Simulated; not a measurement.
# Sm2Fe4, HSE06: a self-consistent calculation at fixed positions

Program: an electronic-structure code (development build), plane waves with its own PAW datasets. The cell is a known structure type with other elements put in, at an estimated volume. It was generated, and needn't be a real material.

## Input

Lengths are in Å, energies in eV and positions fractional. Keys for the starting density, mixing and convergence are left out.

```yaml
crystal:
  lattice:
    - [0.0, 3.772706, 3.772706]
    - [3.772706, 0.0, 3.772706]
    - [3.772706, 3.772706, 0.0]
  atoms:
    - { symbol: Sm, position: [0.0, 0.0, 0.0], spin: 5.0 }
    - { symbol: Sm, position: [0.25, 0.25, 0.25], spin: -5.0 }
    - { symbol: Fe, position: [0.625, 0.625, 0.625], spin: 4.0 }
    - { symbol: Fe, position: [0.125, 0.625, 0.625], spin: -4.0 }
    - { symbol: Fe, position: [0.625, 0.625, 0.125], spin: 4.0 }
    - { symbol: Fe, position: [0.625, 0.125, 0.625], spin: -4.0 }
kpoints:
  mp_grid: { grid: [3, 3, 3], shift: [0, 0, 0] }
magnetization:
  spin_polarized: true
scf:
  occupations: { method: fermi_dirac }
hamiltonian:
  pseudopotentials: { kind: paw }
  xc: hse06
basis:
  ecutwfc: 420
```

## Result

The hybrid ran on the mesh above. Its free energy and density were then corrected to a 4×4×4 mesh, by adding the change that a PBE run showed between the two meshes.

- Free energy: -34406.4613 eV per cell, -5734.4102 eV per atom (its zero depends on the PAW datasets)
- Valence electrons: 96
- Spin: collinear
- Total spin moment of the cell: about 0.0 μB

Electrons near each atom are the smooth valence density's integral over a sphere (radii in Å: Sm 1.40, Fe 1.40). The spheres may overlap, only waves up to 11 Å⁻¹ are summed, and the values aren't ionic charges. The spin moments are the program's own, from other spheres that don't overlap.

| Atom | Electrons | Spin moment, μB |
|---|---|---|
| Sm 1 | 13.81 | 5.26 |
| Sm 2 | 13.81 | -5.26 |
| Fe 3 | 15.49 | 3.15 |
| Fe 4 | 15.49 | -3.15 |
| Fe 5 | 15.49 | 3.15 |
| Fe 6 | 15.49 | -3.15 |

Long-wave Fourier components of the smooth valence density, as its integral over the cell times exp(-iG·r), in electrons:

| h k l | d, Å | Re | Im |
|---|---|---|---|
| 0 1 0 | 4.356 | -7.52 | 7.52 |
| 1 0 0 | 4.356 | -7.52 | 7.52 |
| 0 0 1 | 4.356 | -7.52 | 7.51 |
| 1 1 1 | 4.356 | -7.52 | -7.51 |
| 1 -1 0 | 2.668 | 15.1 | 0.00 |
| 0 1 -1 | 2.668 | 15.1 | -0.01 |
| 1 0 -1 | 2.668 | 15.1 | -0.01 |
| 1 2 1 | 2.668 | 15.1 | -0.01 |
| 2 1 1 | 2.668 | 15.1 | -0.01 |
| 1 1 2 | 2.668 | 15.1 | 0.00 |
| 0 2 1 | 2.275 | 19.4 | 19.4 |
| 1 1 -1 | 2.275 | 19.5 | -19.5 |
| 1 2 0 | 2.275 | 19.5 | 19.5 |
| 1 -1 1 | 2.275 | 19.5 | -19.5 |

A later search on this cell and these settings reached a lower state, so the state above isn't the ground state. A hybrid can settle in a wrong state on a partly filled d or f shell, so these values are doubtful.
